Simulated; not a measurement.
# Be, a composed functional: a self-consistent calculation at fixed positions

Program: an electronic-structure code (development build), plane waves with its own PAW datasets. The cell is a known structure type with other elements put in, then strained and with its atoms displaced. It was generated, and needn't be a real material.

## Input

Lengths are in Å, energies in eV and positions fractional. Keys for the starting density, mixing and convergence are left out.

```yaml
crystal:
  lattice:
    - [-1.269251, 1.266235, 1.271444]
    - [1.266589, -1.265417, 1.267963]
    - [1.270267, 1.266432, -1.270626]
  atoms:
    - { symbol: Be, position: [0.013758, 0.051799, 0.181426] }
kpoints:
  mp_grid: { grid: [10, 10, 10], shift: [0.0, 0.5, 0.5] }
magnetization:
  spin_polarized: false
scf:
  occupations: { method: gaussian, width: 0.0325 }
  lower_state_search: "off"
hamiltonian:
  pseudopotentials: { kind: paw }
  xc: { exchange: { rpbe: 0.48, rpw86: 0.52 }, correlation: pbesol }
basis:
  ecutwfc: 420
```

## Result

- Free energy: -94.5198 eV per cell, -94.5198 eV per atom (its zero depends on the PAW datasets)
- Energy extrapolated to zero smearing: -94.5198 eV per cell
- Valence electrons: 2
- k-points at the start of the run: 500
- Spin: not polarised

Electrons near each atom are the smooth valence density's integral over a sphere (radii in Å: Be 1.31). The spheres may overlap, only waves up to 11 Å⁻¹ are summed, and the values aren't ionic charges.

| Atom | Electrons |
|---|---|
| Be 1 | 2.31 |

Long-wave Fourier components of the smooth valence density, as its integral over the cell times exp(-iG·r), in electrons:

| h k l | d, Å | Re | Im |
|---|---|---|---|
| 1 0 -1 | 1.797 | -0.01 | -0.02 |
| 1 0 0 | 1.794 | -0.03 | 0.00 |
| 0 0 1 | 1.793 | -0.01 | 0.03 |
| 0 1 0 | 1.793 | -0.03 | 0.01 |
| 0 1 -1 | 1.793 | -0.02 | -0.02 |
| 1 -1 0 | 1.792 | -0.03 | -0.01 |
| 1 1 -1 | 1.270 | -0.03 | -0.02 |
| 1 -1 -1 | 1.268 | -0.01 | -0.04 |
| 1 -1 1 | 1.266 | -0.02 | 0.03 |
| 2 0 -1 | 1.037 | -0.01 | -0.02 |
| 1 0 -2 | 1.036 | 0.01 | -0.02 |
| 2 -1 -1 | 1.036 | -0.01 | -0.02 |
| 1 1 0 | 1.036 | -0.02 | 0.01 |
| 0 1 1 | 1.035 | 0.00 | 0.02 |

This state isn't known to be the ground state.
